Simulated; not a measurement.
# O6Ba2Pb2, a composed functional: a self-consistent calculation at fixed positions

Program: an electronic-structure code (development build), plane waves with its own PAW datasets. The cell matches entry 1526064 of the Crystallography Open Database, at 0.995 times its volume per atom.

## Input

Lengths are in Å, energies in eV and positions fractional. Keys for the starting density, mixing and convergence are left out.

```yaml
crystal:
  lattice:
    - [4.26996465, 4.23302896, 0.0]
    - [4.26996465, -4.23302896, 0.0]
    - [4.22920562, 0.0, -4.25793559]
  atoms:
    - { symbol: O, position: [0.7235, 0.2765, 0.0] }
    - { symbol: O, position: [0.2765, 0.7235, 0.0] }
    - { symbol: Ba, position: [0.2532, 0.2532, 0.4978] }
    - { symbol: Ba, position: [0.7468, 0.7468, 0.5022] }
    - { symbol: Pb, position: [0.5, 0.0, 0.0] }
    - { symbol: Pb, position: [0.0, 0.5, 0.0] }
    - { symbol: O, position: [0.1926, 0.1926, 0.0624] }
    - { symbol: O, position: [0.8074, 0.8074, 0.9376] }
    - { symbol: O, position: [0.285, 0.715, 0.5] }
    - { symbol: O, position: [0.715, 0.285, 0.5] }
kpoints:
  mp_grid: { grid: [4, 4, 4], shift: [0.5, 0.5, 0.5] }
magnetization:
  spin_polarized: false
scf:
  occupations: { method: fermi_dirac }
  lower_state_search: "off"
hamiltonian:
  pseudopotentials: { kind: paw }
  xc: { exchange: r2scan, correlation: pbe }
basis:
  ecutwfc: 500
```

## Result

- Free energy: -39181.9000 eV per cell, -3918.1900 eV per atom (its zero depends on the PAW datasets)
- Energy extrapolated to zero smearing: -39181.8981 eV per cell
- Valence electrons: 84
- k-points at the start of the run: 20
- Spin: not polarised

Electrons near each atom are the smooth valence density's integral over a sphere (radii in Å: O 0.95, Ba 1.40, Pb 1.40). The spheres may overlap, only waves up to 11 Å⁻¹ are summed, and the values aren't ionic charges.

| Atom | Electrons |
|---|---|
| O 1 | 5.71 |
| O 2 | 5.71 |
| Ba 3 | 7.36 |
| Ba 4 | 7.36 |
| Pb 5 | 12.20 |
| Pb 6 | 12.20 |
| O 7 | 5.71 |
| O 8 | 5.71 |
| O 9 | 5.71 |
| O 10 | 5.71 |

Long-wave Fourier components of the smooth valence density, as its integral over the cell times exp(-iG·r), in electrons:

| h k l | d, Å | Re | Im |
|---|---|---|---|
| 0 1 0 | 4.927 | -0.61 | 0.00 |
| 1 0 0 | 4.927 | -0.61 | 0.00 |
| 0 1 1 | 4.896 | 0.31 | 0.00 |
| 1 0 1 | 4.896 | 0.31 | 0.00 |
| 1 1 1 | 4.270 | -18.4 | 0.00 |
| 0 0 1 | 4.258 | 18.1 | 0.00 |
| 1 -1 0 | 4.233 | -17.3 | 0.00 |
| 1 1 0 | 3.030 | -10.4 | 0.00 |
| 0 2 1 | 3.006 | 12.7 | 0.00 |
| 2 0 1 | 3.006 | 12.7 | 0.00 |
| 1 -1 1 | 3.002 | -13.6 | 0.00 |
| 1 -1 -1 | 3.002 | -13.6 | 0.00 |
| 1 1 2 | 3.001 | -12.4 | 0.00 |
| 1 2 1 | 2.579 | -4.99 | 0.00 |

This state isn't known to be the ground state.
